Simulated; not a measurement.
# NaO2Rh, LDA with spin-orbit coupling: a self-consistent calculation at fixed positions

Program: an electronic-structure code (development build), plane waves with its own PAW datasets. The cell matches entry 1540092 of the Crystallography Open Database, at 0.982 times its volume per atom.

## Input

Lengths are in Å, energies in eV and positions fractional. Keys for the starting density, mixing and convergence are left out.

```yaml
crystal:
  lattice:
    - [3.078834, 0.0, 0.0]
    - [-1.539417, 2.666351, 0.0]
    - [0.0, -1.777564, 5.145304]
  atoms:
    - { symbol: Na, position: [0.0, 0.0, 0.0] }
    - { symbol: O, position: [0.234, 0.468, 0.702] }
    - { symbol: O, position: [0.766, 0.532, 0.298] }
    - { symbol: Rh, position: [0.5, 0.0, 0.5], spin: 1, spin_axis: [0.0, -0.32654, 0.94518] }
kpoints:
  mp_grid: { grid: [7, 7, 4], shift: [0.0, 0.5, 0.0] }
magnetization:
  noncollinear: true
  spin_orbit: true
scf:
  occupations: { method: fermi_dirac }
hamiltonian:
  pseudopotentials: { kind: paw_fr }
  xc: lda
basis:
  ecutwfc: 420
```

## Result

- Free energy: -8857.3247 eV per cell, -2214.3312 eV per atom (its zero depends on the PAW datasets)
- Energy extrapolated to zero smearing: -8857.3244 eV per cell
- Valence electrons: 38
- k-points at the start of the run: 60
- Spin: spinor wavefunctions, with every site's spin moment under 0.01 μB

Electrons near each atom are the smooth valence density's integral over a sphere (radii in Å: Na 1.40, O 0.95, Rh 1.40). The spheres may overlap, only waves up to 11 Å⁻¹ are summed, and the values aren't ionic charges.

| Atom | Electrons |
|---|---|
| Na 1 | 8.56 |
| O 2 | 5.66 |
| O 3 | 5.66 |
| Rh 4 | 16.69 |

Long-wave Fourier components of the smooth valence density, as its integral over the cell times exp(-iG·r), in electrons:

| h k l | d, Å | Re | Im |
|---|---|---|---|
| 0 0 1 | 5.145 | -9.56 | 0.00 |
| 0 1 -1 | 2.627 | -2.37 | 0.00 |
| 1 0 0 | 2.627 | -2.37 | 0.00 |
| 1 -1 0 | 2.627 | -2.37 | 0.00 |
| 0 0 2 | 2.573 | 8.82 | 0.00 |
| 0 1 0 | 2.520 | 7.57 | 0.00 |
| 1 0 -1 | 2.520 | 7.57 | 0.00 |
| 1 -1 1 | 2.520 | 7.57 | 0.00 |
| 0 1 -2 | 2.194 | 19.5 | 0.00 |
| 1 0 1 | 2.194 | 19.5 | 0.00 |
| 1 -1 -1 | 2.194 | 19.5 | 0.00 |
| 0 1 1 | 2.018 | 1.39 | 0.00 |
| 1 0 -2 | 2.018 | 1.39 | 0.00 |
| 1 -1 2 | 2.018 | 1.39 | 0.00 |

This state isn't known to be the ground state.
